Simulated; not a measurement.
# B4Er2C4, a composed functional: a self-consistent calculation at fixed positions

Program: an electronic-structure code (development build), plane waves with its own PAW datasets. The cell is strained, with displaced atoms. It was generated, and needn't be a real material.

## Input

Lengths are in Å, energies in eV and positions fractional. Keys for the starting density, mixing and convergence are left out.

```yaml
crystal:
  lattice:
    - [5.269422, 0.009366, 0.01492]
    - [0.009366, 5.295161, 0.034872]
    - [0.00981, 0.022929, 3.485597]
  atoms:
    - { symbol: B, position: [0.358597, 0.851297, 0.493126] }
    - { symbol: B, position: [0.135368, 0.36788, 0.535456] }
    - { symbol: B, position: [0.628442, 0.141501, 0.555056] }
    - { symbol: B, position: [0.863142, 0.634054, 0.474595] }
    - { symbol: Er, position: [0.007251, 0.002541, 0.034215] }
    - { symbol: Er, position: [0.482327, 0.503313, 0.003562] }
    - { symbol: C, position: [0.155523, 0.668737, 0.515405] }
    - { symbol: C, position: [0.35415, 0.161774, 0.473331] }
    - { symbol: C, position: [0.831163, 0.329721, 0.509813] }
    - { symbol: C, position: [0.67216, 0.855897, 0.49646] }
kpoints:
  mp_grid: { grid: [4, 4, 5], shift: [0.5, 0.0, 0.0] }
magnetization:
  spin_polarized: false
scf:
  occupations: { method: gaussian, width: 0.1062 }
  lower_state_search: "off"
hamiltonian:
  pseudopotentials: { kind: paw }
  xc: { exchange: { pbe: 0.42, rpw86: 0.58 }, correlation: vwn5 }
basis:
  ecutwfc: 420
```

## Result

- Free energy: -26090.2879 eV per cell, -2609.0288 eV per atom (its zero depends on the PAW datasets)
- Energy extrapolated to zero smearing: -26090.1735 eV per cell
- Valence electrons: 72
- k-points at the start of the run: 40
- Spin: not polarised

Electrons near each atom are the smooth valence density's integral over a sphere (radii in Å: B 1.15, Er 1.40, C 1.06). The spheres may overlap, only waves up to 11 Å⁻¹ are summed, and the values aren't ionic charges.

| Atom | Electrons |
|---|---|
| B 1 | 3.91 |
| B 2 | 3.75 |
| B 3 | 4.27 |
| B 4 | 3.85 |
| Er 5 | 20.22 |
| Er 6 | 20.22 |
| C 7 | 4.54 |
| C 8 | 4.42 |
| C 9 | 4.41 |
| C 10 | 4.37 |

Long-wave Fourier components of the smooth valence density, as its integral over the cell times exp(-iG·r), in electrons:

| h k l | d, Å | Re | Im |
|---|---|---|---|
| 0 1 0 | 5.295 | 0.36 | -0.07 |
| 1 0 0 | 5.269 | -0.05 | -2.59 |
| 1 1 0 | 3.741 | 27.0 | 1.49 |
| 1 -1 0 | 3.728 | 26.0 | 1.35 |
| 0 0 1 | 3.485 | 13.6 | -3.26 |
| 0 1 1 | 2.929 | -0.21 | -2.94 |
| 1 0 1 | 2.914 | -0.56 | -4.96 |
| 1 0 -1 | 2.900 | 0.20 | -0.01 |
| 0 1 -1 | 2.894 | -0.95 | 3.10 |
| 0 2 0 | 2.647 | 21.8 | -0.87 |
| 2 0 0 | 2.635 | 21.7 | 1.82 |
| 1 1 1 | 2.567 | 28.9 | -2.85 |
| 1 -1 -1 | 2.553 | 30.7 | 5.39 |
| 1 -1 1 | 2.539 | 29.2 | -2.25 |

This state isn't known to be the ground state.
